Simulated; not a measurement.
# Ni2GeZnBi4, r2SCAN: a self-consistent calculation at fixed positions

Program: an electronic-structure code (development build), plane waves with its own PAW datasets. The cell is a known structure type with other elements put in, then strained and with its atoms displaced. It was generated, and needn't be a real material.

## Input

Lengths are in Å, energies in eV and positions fractional. Keys for the starting density, mixing and convergence are left out.

```yaml
crystal:
  lattice:
    - [0.000303, 5.901432, -0.003554]
    - [5.914584, 0.000303, -0.006537]
    - [2.963878, 2.954366, -5.831237]
  atoms:
    - { symbol: Ni, position: [0.254027, 0.727013, 0.497306] }
    - { symbol: Ni, position: [0.766428, 0.259043, 0.477889] }
    - { symbol: Ge, position: [0.509948, 0.480517, 0.001785] }
    - { symbol: Zn, position: [0.98288, 0.008151, 0.015559] }
    - { symbol: Bi, position: [0.372946, 0.371362, 0.757507] }
    - { symbol: Bi, position: [0.617177, 0.131684, 0.249164] }
    - { symbol: Bi, position: [0.865374, 0.867694, 0.75344] }
    - { symbol: Bi, position: [0.158103, 0.645325, 0.223854] }
kpoints:
  mp_grid: { grid: [4, 4, 3], shift: [0.0, 0.5, 0.0] }
magnetization:
  spin_polarized: false
scf:
  occupations: { method: gaussian, width: 0.0146 }
  lower_state_search: "off"
hamiltonian:
  pseudopotentials: { kind: paw }
  xc: r2scan
basis:
  ecutwfc: 500
```

## Result

- Free energy: -68959.0920 eV per cell, -8619.8865 eV per atom (its zero depends on the PAW datasets)
- Energy extrapolated to zero smearing: -68959.0916 eV per cell
- Valence electrons: 122
- k-points at the start of the run: 24
- Spin: not polarised

Electrons near each atom are the smooth valence density's integral over a sphere (radii in Å: Ni 1.38, Ge 1.40, Zn 1.40, Bi 1.40). The spheres may overlap, only waves up to 11 Å⁻¹ are summed, and the values aren't ionic charges.

| Atom | Electrons |
|---|---|
| Ni 1 | 17.65 |
| Ni 2 | 17.56 |
| Ge 3 | 13.46 |
| Zn 4 | 11.57 |
| Bi 5 | 13.10 |
| Bi 6 | 13.18 |
| Bi 7 | 13.04 |
| Bi 8 | 13.10 |

Long-wave Fourier components of the smooth valence density, as its integral over the cell times exp(-iG·r), in electrons:

| h k l | d, Å | Re | Im |
|---|---|---|---|
| 0 0 1 | 5.826 | -7.03 | -3.61 |
| 0 1 1 | 5.279 | -1.42 | -2.54 |
| 0 1 0 | 5.269 | -4.25 | -1.31 |
| 1 0 1 | 5.267 | -2.30 | 1.21 |
| 1 0 0 | 5.262 | -3.12 | 0.21 |
| 1 1 1 | 4.178 | -9.82 | -4.05 |
| 1 -1 0 | 4.177 | -9.84 | 2.73 |
| 1 1 2 | 3.399 | 47.9 | -32.6 |
| 1 -1 -1 | 3.396 | 46.5 | -40.2 |
| 1 -1 1 | 3.394 | 46.7 | 33.2 |
| 1 1 0 | 3.391 | 49.4 | 35.6 |
| 0 1 2 | 3.250 | 0.80 | -1.98 |
| 1 0 2 | 3.246 | -3.36 | -1.14 |
| 0 1 -1 | 3.243 | 2.10 | 0.59 |

This state isn't known to be the ground state.
